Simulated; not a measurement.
# Ta2S6Ag2, a composed functional: a self-consistent calculation at fixed positions

Program: an electronic-structure code (development build), plane waves with its own PAW datasets. The cell is disordered. It was generated, and needn't be a real material.

## Input

Lengths are in Å, energies in eV and positions fractional. Keys for the starting density, mixing and convergence are left out.

```yaml
crystal:
  lattice:
    - [5.020716, -0.212525, 0.853838]
    - [-0.907027, 5.000597, 0.055152]
    - [-1.30088, 0.747323, 7.188744]
  atoms:
    - { symbol: Ta, position: [0.600979, 0.81854, 0.042746] }
    - { symbol: Ta, position: [0.703112, 0.533756, 0.458317] }
    - { symbol: S, position: [0.996121, 0.907476, 0.667734] }
    - { symbol: S, position: [0.341475, 0.376013, 0.780897] }
    - { symbol: Ag, position: [0.271346, 0.883134, 0.361875] }
    - { symbol: Ag, position: [0.850509, 0.423753, 0.862591] }
    - { symbol: S, position: [0.242478, 0.406034, 0.253711] }
    - { symbol: S, position: [0.128538, 0.093673, 0.041454] }
    - { symbol: S, position: [0.847075, 0.087802, 0.355639] }
    - { symbol: S, position: [0.499123, 0.844981, 0.676009] }
kpoints:
  mp_grid: { grid: [4, 4, 3], shift: [0.5, 0.5, 0.5] }
magnetization:
  spin_polarized: false
scf:
  occupations: { method: fermi_dirac }
  lower_state_search: "off"
hamiltonian:
  pseudopotentials: { kind: paw }
  xc: { exchange: { slater: 0.15, b88: 0.85 }, correlation: pbe }
basis:
  ecutwfc: 420
```

## Result

- Free energy: -40361.8494 eV per cell, -4036.1849 eV per atom (its zero depends on the PAW datasets)
- Energy extrapolated to zero smearing: -40361.7487 eV per cell
- Valence electrons: 100
- k-points at the start of the run: 24
- Spin: not polarised

Electrons near each atom are the smooth valence density's integral over a sphere (radii in Å: Ta 1.40, S 1.32, Ag 1.40). The spheres may overlap, only waves up to 11 Å⁻¹ are summed, and the values aren't ionic charges.

| Atom | Electrons |
|---|---|
| Ta 1 | 10.76 |
| Ta 2 | 10.82 |
| S 3 | 5.25 |
| S 4 | 5.26 |
| Ag 5 | 18.19 |
| Ag 6 | 18.07 |
| S 7 | 5.34 |
| S 8 | 5.36 |
| S 9 | 5.38 |
| S 10 | 5.34 |

Long-wave Fourier components of the smooth valence density, as its integral over the cell times exp(-iG·r), in electrons:

| h k l | d, Å | Re | Im |
|---|---|---|---|
| 0 0 1 | 7.268 | -2.13 | -2.38 |
| 1 0 0 | 4.977 | 0.06 | 4.66 |
| 0 1 0 | 4.913 | -1.11 | 10.1 |
| 0 1 1 | 4.370 | 3.23 | -25.1 |
| 1 0 1 | 4.138 | -12.6 | 15.6 |
| 1 0 -1 | 4.076 | 19.4 | 3.22 |
| 1 -1 0 | 3.947 | -8.40 | -7.43 |
| 0 1 -1 | 3.825 | -15.4 | 6.48 |
| 0 0 2 | 3.634 | 0.76 | 25.3 |
| 1 -1 -1 | 3.626 | -2.15 | 14.2 |
| 1 -1 1 | 3.329 | 1.03 | 10.2 |
| 1 1 0 | 3.172 | 1.58 | -31.2 |
| 0 1 2 | 3.144 | 4.72 | -3.38 |
| 1 1 1 | 3.023 | -13.9 | -6.59 |

This state isn't known to be the ground state.
